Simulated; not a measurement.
# Cu2Sc2O4, PBE +U: a self-consistent calculation at fixed positions

Program: an electronic-structure code (development build), plane waves with its own PAW datasets. The cell matches entry 4000165 of the Crystallography Open Database, at 1.046 times its volume per atom.

## Input

Lengths are in Å, energies in eV and positions fractional. Keys for the starting density, mixing and convergence are left out.

```yaml
crystal:
  lattice:
    - [3.27984662, 0.0, 0.0]
    - [-1.63992331, 2.84042938, 0.0]
    - [0.0, 0.0, 11.58882521]
  atoms:
    - { symbol: Cu, position: [0.3333, 0.6667, 0.25], spin: 1.0 }
    - { symbol: Cu, position: [0.6666, 0.3333, 0.75], spin: 1.0 }
    - { symbol: Sc, position: [0.0, 0.0, 0.0] }
    - { symbol: Sc, position: [0.0, 0.0, 0.5] }
    - { symbol: O, position: [0.3333, 0.6667, 0.08976] }
    - { symbol: O, position: [0.6666, 0.3333, 0.58976] }
    - { symbol: O, position: [0.3333, 0.6667, 0.41024] }
    - { symbol: O, position: [0.6667, 0.3334, 0.91024] }
kpoints:
  mp_grid: { grid: [6, 6, 2], shift: [0.0, 0.0, 0.5] }
magnetization:
  spin_polarized: true
scf:
  occupations: { method: fermi_dirac }
hamiltonian:
  pseudopotentials: { kind: paw }
  xc: pbe
  hubbard:
    projectors: all-electron-ortho-atomic
    sites: [{ species: Cu, l: d, u_eff: 3.59 }]
total_charge: 1
basis:
  ecutwfc: 420
```

## Result

- Free energy: -19807.6547 eV per cell, -2475.9568 eV per atom (its zero depends on the PAW datasets)
- Energy extrapolated to zero smearing: -19807.6270 eV per cell
- Valence electrons: 83
- k-points at the start of the run: 36
- Spin: collinear
- Total spin moment of the cell: about 0.9 μB

Electrons near each atom are the smooth valence density's integral over a sphere (radii in Å: Cu 1.40, Sc 1.40, O 0.95). The spheres may overlap, only waves up to 11 Å⁻¹ are summed, and the values aren't ionic charges. The spin moments are the program's own, from other spheres that don't overlap.

| Atom | Electrons | Spin moment, μB |
|---|---|---|
| Cu 1 | 18.67 | 0.35 |
| Cu 2 | 18.67 | 0.35 |
| Sc 3 | 9.70 | 0.00 |
| Sc 4 | 9.70 | 0.00 |
| O 5 | 5.69 | 0.04 |
| O 6 | 5.69 | 0.04 |
| O 7 | 5.69 | 0.04 |
| O 8 | 5.69 | 0.04 |

Long-wave Fourier components of the smooth valence density, as its integral over the cell times exp(-iG·r), in electrons:

| h k l | d, Å | Re | Im |
|---|---|---|---|
| 0 0 2 | 5.794 | -7.00 | 0.00 |
| 0 0 4 | 2.897 | 29.5 | 0.00 |
| 1 0 0 | 2.840 | -10.9 | -0.01 |
| 1 -1 0 | 2.840 | -10.9 | -0.01 |
| 0 1 0 | 2.840 | -10.9 | 0.00 |
| 1 0 1 | 2.759 | -31.9 | -0.01 |
| 1 0 -1 | 2.759 | 31.9 | 0.01 |
| 1 -1 1 | 2.759 | 31.9 | 0.01 |
| 1 -1 -1 | 2.759 | -31.9 | -0.01 |
| 0 1 1 | 2.759 | 31.9 | 0.00 |
| 0 1 -1 | 2.759 | -31.9 | 0.00 |
| 1 0 2 | 2.550 | 20.8 | 0.01 |
| 1 0 -2 | 2.550 | 20.8 | 0.00 |
| 1 -1 2 | 2.550 | 20.8 | 0.00 |

This state isn't known to be the ground state.
